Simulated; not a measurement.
# Se8La4Ru4, PBE: a self-consistent calculation at fixed positions

Program: an electronic-structure code (development build), plane waves with its own PAW datasets. The cell is a known structure type with other elements put in, then strained and with its atoms displaced. It was generated, and needn't be a real material.

## Input

Lengths are in Å, energies in eV and positions fractional. Keys for the starting density, mixing and convergence are left out.

```yaml
crystal:
  lattice:
    - [6.725685, 0.078815, -0.078179]
    - [0.087349, 7.504866, -0.030305]
    - [-0.996381, -0.039467, 7.083086]
  atoms:
    - { symbol: Se, position: [0.411342, 0.622254, 0.722085] }
    - { symbol: Se, position: [0.597544, 0.111595, 0.775923] }
    - { symbol: Se, position: [0.591149, 0.387544, 0.276905] }
    - { symbol: Se, position: [0.390322, 0.886987, 0.218011] }
    - { symbol: La, position: [0.818215, 0.046108, 0.200886] }
    - { symbol: La, position: [0.196225, 0.554556, 0.291638] }
    - { symbol: La, position: [0.19984, 0.942477, 0.79572] }
    - { symbol: La, position: [0.806732, 0.462723, 0.705166] }
    - { symbol: Ru, position: [0.424217, 0.158359, 0.455534] }
    - { symbol: Ru, position: [0.570161, 0.66316, 0.049834] }
    - { symbol: Ru, position: [0.580745, 0.837314, 0.546299] }
    - { symbol: Ru, position: [0.412861, 0.337136, 0.957283] }
    - { symbol: Se, position: [0.078344, 0.217998, 0.505378] }
    - { symbol: Se, position: [0.901108, 0.727995, 0.993331] }
    - { symbol: Se, position: [0.918421, 0.780208, 0.505004] }
    - { symbol: Se, position: [0.073976, 0.270438, 0.995188] }
kpoints:
  mp_grid: { grid: [3, 3, 3], shift: [0.0, 0.0, 0.0] }
magnetization:
  spin_polarized: false
scf:
  occupations: { method: fermi_dirac }
  lower_state_search: "off"
hamiltonian:
  pseudopotentials: { kind: paw }
  xc: pbe
basis:
  ecutwfc: 420
```

## Result

- Free energy: -92282.6821 eV per cell, -5767.6676 eV per atom (its zero depends on the PAW datasets)
- Energy extrapolated to zero smearing: -92282.4964 eV per cell
- Valence electrons: 236
- k-points at the start of the run: 14
- Spin: not polarised

Electrons near each atom are the smooth valence density's integral over a sphere (radii in Å: Se 1.40, La 1.40, Ru 1.40). The spheres may overlap, only waves up to 11 Å⁻¹ are summed, and the values aren't ionic charges.

| Atom | Electrons |
|---|---|
| Se 1 | 15.30 |
| Se 2 | 15.23 |
| Se 3 | 15.23 |
| Se 4 | 15.24 |
| La 5 | 8.26 |
| La 6 | 8.25 |
| La 7 | 8.29 |
| La 8 | 8.28 |
| Ru 9 | 15.18 |
| Ru 10 | 15.24 |
| Ru 11 | 15.24 |
| Ru 12 | 15.15 |
| Se 13 | 15.24 |
| Se 14 | 15.33 |
| Se 15 | 15.32 |
| Se 16 | 15.29 |

Long-wave Fourier components of the smooth valence density, as its integral over the cell times exp(-iG·r), in electrons:

| h k l | d, Å | Re | Im |
|---|---|---|---|
| 0 1 0 | 7.503 | 2.67 | 2.58 |
| 0 0 1 | 7.071 | 0.69 | 1.68 |
| 1 0 0 | 6.648 | -35.5 | 0.16 |
| 1 0 -1 | 5.255 | 1.97 | -1.38 |
| 0 1 -1 | 5.166 | -19.6 | -0.98 |
| 0 1 1 | 5.126 | -21.8 | 0.55 |
| 1 1 0 | 5.031 | -17.3 | -2.92 |
| 1 -1 0 | 4.923 | 21.4 | 0.97 |
| 1 0 1 | 4.516 | -2.39 | 0.33 |
| 1 1 -1 | 4.351 | 13.1 | 2.38 |
| 1 -1 -1 | 4.258 | 16.4 | 2.19 |
| 1 1 1 | 3.886 | 6.12 | -4.61 |
| 1 -1 1 | 3.852 | 5.33 | 1.30 |
| 0 2 0 | 3.752 | -43.0 | -1.24 |

This state isn't known to be the ground state.
